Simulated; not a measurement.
# Ge4Ta2, PBE +U with spin-orbit coupling: a self-consistent calculation at fixed positions

Program: an electronic-structure code (development build), plane waves with its own PAW datasets. The cell is a known structure type with other elements put in, at an estimated volume. It was generated, and needn't be a real material.

## Input

Lengths are in Å, energies in eV and positions fractional. Keys for the starting density, mixing and convergence are left out.

```yaml
crystal:
  lattice:
    - [3.747193, 0.0, 0.0]
    - [1.873597, -7.434178, 0.0]
    - [0.0, 0.0, -3.715558]
  atoms:
    - { symbol: Ge, position: [0.441, 0.118, 0.75] }
    - { symbol: Ge, position: [0.559, 0.882, 0.25] }
    - { symbol: Ta, position: [0.106, 0.788, 0.75] }
    - { symbol: Ta, position: [0.894, 0.212, 0.25] }
    - { symbol: Ge, position: [0.75, 0.5, 0.75] }
    - { symbol: Ge, position: [0.25, 0.5, 0.25] }
kpoints:
  mp_grid: { grid: [5, 3, 5], shift: [0.5, 0.0, 0.5] }
magnetization:
  noncollinear: true
  spin_orbit: true
scf:
  occupations: { method: gaussian, width: 0.03 }
hamiltonian:
  pseudopotentials: { kind: paw_fr }
  xc: pbe
  hubbard:
    projectors: all-electron-ortho-atomic
    sites: [{ species: Ta, l: d, u: 4.83, j: 0.33 }]
basis:
  ecutwfc: 420
```

## Result

- Free energy: -37079.0680 eV per cell, -6179.8447 eV per atom (its zero depends on the PAW datasets)
- Energy extrapolated to zero smearing: -37079.0671 eV per cell
- Valence electrons: 82
- k-points at the start of the run: 24
- Spin: spinor wavefunctions, with every site's spin moment under 0.01 μB

Electrons near each atom are the smooth valence density's integral over a sphere (radii in Å: Ge 1.40, Ta 1.40). The spheres may overlap, only waves up to 11 Å⁻¹ are summed, and the values aren't ionic charges.

| Atom | Electrons |
|---|---|
| Ge 1 | 13.26 |
| Ge 2 | 13.26 |
| Ta 3 | 11.09 |
| Ta 4 | 11.09 |
| Ge 5 | 13.20 |
| Ge 6 | 13.20 |

Eigenvalues of the Hubbard occupation matrices (spin and orbital together):

- Ta 3 5d: 0.27 0.27 0.35 0.35 0.41 0.41 0.52 0.52 0.53 0.53
- Ta 4 5d: 0.27 0.27 0.35 0.35 0.41 0.41 0.52 0.52 0.53 0.53

Long-wave Fourier components of the smooth valence density, as the integral over the cell of the density times exp(-iG·r), in electrons:

| h k l | d, Å | Re | Im |
|---|---|---|---|
| 0 1 0 | 7.434 | -1.46 | 0.00 |
| 0 2 0 | 3.717 | 8.99 | 0.00 |
| 1 0 0 | 3.634 | -7.39 | 0.00 |
| 1 1 0 | 3.634 | -7.39 | 0.00 |
| 0 1 1 | 3.324 | -0.36 | 0.00 |
| 0 1 -1 | 3.324 | 0.36 | 0.00 |
| 1 2 0 | 2.989 | -14.0 | 0.00 |
| 1 -1 0 | 2.989 | -14.0 | 0.00 |
| 0 2 1 | 2.628 | 12.9 | 0.00 |
| 0 2 -1 | 2.628 | -12.9 | 0.00 |
| 1 0 1 | 2.598 | -4.63 | 0.00 |
| 1 0 -1 | 2.598 | 4.63 | 0.00 |
| 1 1 1 | 2.598 | 4.63 | 0.00 |
| 1 1 -1 | 2.598 | -4.63 | 0.00 |

A later search on this cell and these settings reached a lower state, so the state above isn't the ground state.
